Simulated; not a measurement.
# As, PBE: a self-consistent calculation at fixed positions

Program: an electronic-structure code (development build), plane waves with its own PAW datasets. The system is an isolated atom, molecule or cluster in a periodic box.

## Input

Lengths are in Å, energies in eV and positions fractional. Keys for the starting density, mixing and convergence are left out.

```yaml
crystal:
  lattice:
    - [6.13989, 0.0, 0.0]
    - [0.0, 8.427591, 0.0]
    - [0.0, 0.0, 7.858903]
  atoms:
    - { symbol: As, position: [0.46045, 0.335578, 0.141228] }
kpoints:
  mp_grid: { grid: [1, 1, 1], shift: [0.0, 0.0, 0.0] }
magnetization:
  spin_polarized: false
scf:
  occupations: { method: fermi_dirac }
  lower_state_search: "off"
hamiltonian:
  pseudopotentials: { kind: paw }
  xc: pbe
basis:
  ecutwfc: 420
```

## Result

- Free energy: -4851.8174 eV per cell, -4851.8174 eV per atom (its zero depends on the PAW datasets)
- Energy extrapolated to zero smearing: -4851.6101 eV per cell
- Valence electrons: 15
- k-points at the start of the run: 1
- Spin: not polarised

Electrons near each atom are the smooth valence density's integral over a sphere (radii in Å: As 1.40). The spheres may overlap, only waves up to 11 Å⁻¹ are summed, and the values aren't ionic charges.

| Atom | Electrons |
|---|---|
| As 1 | 13.44 |

Long-wave Fourier components of the smooth valence density, as its integral over the cell times exp(-iG·r), in electrons:

| h k l | d, Å | Re | Im |
|---|---|---|---|
| 0 1 0 | 8.428 | -7.19 | -12.0 |
| 0 0 1 | 7.859 | 8.78 | -10.8 |
| 1 0 0 | 6.140 | -12.9 | -3.28 |
| 0 1 1 | 5.748 | -12.9 | -1.90 |
| 0 1 -1 | 5.748 | 4.48 | -12.3 |
| 1 1 0 | 4.963 | 3.59 | 12.1 |
| 1 -1 0 | 4.963 | 8.92 | -8.90 |
| 1 0 1 | 4.838 | -10.0 | 7.45 |
| 1 0 -1 | 4.838 | -5.27 | -11.3 |
| 0 2 0 | 4.214 | -5.62 | 10.4 |
| 1 1 1 | 4.196 | 11.0 | 4.56 |
| 1 1 -1 | 4.196 | -6.68 | 9.80 |
| 1 -1 1 | 4.196 | -1.20 | -11.8 |
| 1 -1 -1 | 4.196 | 11.8 | 1.22 |

This state isn't known to be the ground state.
